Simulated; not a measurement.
# Mo2F6Pt2, PBE: a self-consistent calculation at fixed positions

Program: an electronic-structure code (development build), plane waves with its own PAW datasets. The cell is a known structure type with other elements put in, at an estimated volume. It was generated, and needn't be a real material.

## Input

Lengths are in Å, energies in eV and positions fractional. Keys for the starting density, mixing and convergence are left out.

```yaml
crystal:
  lattice:
    - [-2.737901, 2.737901, 3.647654]
    - [2.737901, -2.737901, 3.647654]
    - [2.737901, 2.737901, -3.647654]
  atoms:
    - { symbol: Mo, position: [0.5, 0.0, 0.5] }
    - { symbol: Mo, position: [0.0, 0.5, 0.5] }
    - { symbol: F, position: [0.75, 0.25, 0.5] }
    - { symbol: F, position: [0.25, 0.75, 0.5] }
    - { symbol: Pt, position: [0.25, 0.25, 0.0] }
    - { symbol: Pt, position: [0.75, 0.75, 0.0] }
    - { symbol: F, position: [0.73, 0.23, 0.96] }
    - { symbol: F, position: [0.23, 0.27, 0.5] }
    - { symbol: F, position: [0.27, 0.77, 0.04] }
    - { symbol: F, position: [0.77, 0.73, 0.5] }
kpoints:
  mp_grid: { grid: [4, 4, 5], shift: [0.0, 0.0, 0.0] }
magnetization:
  spin_polarized: false
scf:
  occupations: { method: fermi_dirac }
  lower_state_search: "off"
hamiltonian:
  pseudopotentials: { kind: paw }
  xc: pbe
total_charge: -1
basis:
  ecutwfc: 420
```

## Result

- Free energy: -39775.1551 eV per cell, -3977.5155 eV per atom (its zero depends on the PAW datasets)
- Energy extrapolated to zero smearing: -39775.0186 eV per cell
- Valence electrons: 107
- k-points at the start of the run: 27
- Spin: not polarised

Electrons near each atom are the smooth valence density's integral over a sphere (radii in Å: Mo 1.40, F 0.96, Pt 1.40). The spheres may overlap, only waves up to 11 Å⁻¹ are summed, and the values aren't ionic charges.

| Atom | Electrons |
|---|---|
| Mo 1 | 14.50 |
| Mo 2 | 14.50 |
| F 3 | 6.98 |
| F 4 | 6.98 |
| Pt 5 | 17.00 |
| Pt 6 | 17.00 |
| F 7 | 6.90 |
| F 8 | 6.90 |
| F 9 | 6.90 |
| F 10 | 6.90 |

Long-wave Fourier components of the smooth valence density, as its integral over the cell times exp(-iG·r), in electrons:

| h k l | d, Å | Re | Im |
|---|---|---|---|
| 0 0 1 | 3.872 | -4.61 | 0.00 |
| 1 -1 0 | 3.872 | -4.61 | 0.00 |
| 1 1 -1 | 3.648 | 4.17 | 0.00 |
| 1 -1 1 | 2.738 | 24.5 | 0.00 |
| 1 -1 -1 | 2.738 | 24.5 | 0.00 |
| 0 2 -1 | 2.655 | -23.2 | 0.00 |
| 1 1 0 | 2.655 | -23.2 | 0.00 |
| 1 1 -2 | 2.655 | -23.2 | 0.00 |
| 2 0 -1 | 2.655 | -23.2 | 0.00 |
| 1 -2 0 | 2.321 | -4.48 | 0.00 |
| 1 -2 1 | 2.321 | 4.48 | 0.00 |
| 0 1 1 | 2.321 | 4.48 | 0.00 |
| 0 1 -2 | 2.321 | -4.48 | 0.00 |
| 1 0 1 | 2.321 | -4.48 | 0.00 |

This state isn't known to be the ground state.
